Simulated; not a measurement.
# BRbLu3, PBEsol: a self-consistent calculation at fixed positions

Program: an electronic-structure code (development build), plane waves with its own PAW datasets. The cell is a known structure type with other elements put in, at an estimated volume. It was generated, and needn't be a real material.

## Input

Lengths are in Å, energies in eV and positions fractional. Keys for the starting density, mixing and convergence are left out.

```yaml
crystal:
  lattice:
    - [5.056875, 0.0, 0.0]
    - [0.0, 5.056875, 0.0]
    - [0.0, 0.0, 5.056875]
  atoms:
    - { symbol: B, position: [0.5, 0.5, 0.5] }
    - { symbol: Rb, position: [0.0, 0.0, 0.0] }
    - { symbol: Lu, position: [0.0, 0.5, 0.5] }
    - { symbol: Lu, position: [0.5, 0.0, 0.5] }
    - { symbol: Lu, position: [0.5, 0.5, 0.0] }
kpoints:
  mp_grid: { grid: [4, 4, 4], shift: [0.0, 0.0, 0.0] }
magnetization:
  spin_polarized: false
scf:
  occupations: { method: methfessel_paxton, width: 0.0368 }
  lower_state_search: "off"
hamiltonian:
  pseudopotentials: { kind: paw }
  xc: pbesol
basis:
  ecutwfc: 420
```

## Result

- Free energy: -47202.0429 eV per cell, -9440.4086 eV per atom (its zero depends on the PAW datasets)
- Energy extrapolated to zero smearing: -47202.0426 eV per cell
- Valence electrons: 87
- k-points at the start of the run: 10
- Spin: not polarised

Electrons near each atom are the smooth valence density's integral over a sphere (radii in Å: B 1.15, Rb 1.40, Lu 1.40). The spheres may overlap, only waves up to 11 Å⁻¹ are summed, and the values aren't ionic charges.

| Atom | Electrons |
|---|---|
| B 1 | 2.74 |
| Rb 2 | 7.54 |
| Lu 3 | 22.88 |
| Lu 4 | 22.88 |
| Lu 5 | 22.88 |

Long-wave Fourier components of the smooth valence density, as its integral over the cell times exp(-iG·r), in electrons:

| h k l | d, Å | Re | Im |
|---|---|---|---|
| 0 0 1 | 5.057 | -17.3 | 0.00 |
| 0 1 0 | 5.057 | -17.3 | 0.00 |
| 1 0 0 | 5.057 | -17.3 | 0.00 |
| 0 1 1 | 3.576 | -11.9 | 0.00 |
| 0 1 -1 | 3.576 | -11.9 | 0.00 |
| 1 0 1 | 3.576 | -11.9 | 0.00 |
| 1 0 -1 | 3.576 | -11.9 | 0.00 |
| 1 1 0 | 3.576 | -11.9 | 0.00 |
| 1 -1 0 | 3.576 | -11.9 | 0.00 |
| 1 1 1 | 2.920 | 53.1 | 0.00 |
| 1 1 -1 | 2.920 | 53.1 | 0.00 |
| 1 -1 1 | 2.920 | 53.1 | 0.00 |
| 1 -1 -1 | 2.920 | 53.1 | 0.00 |
| 0 0 2 | 2.528 | 50.4 | 0.00 |

This state isn't known to be the ground state.
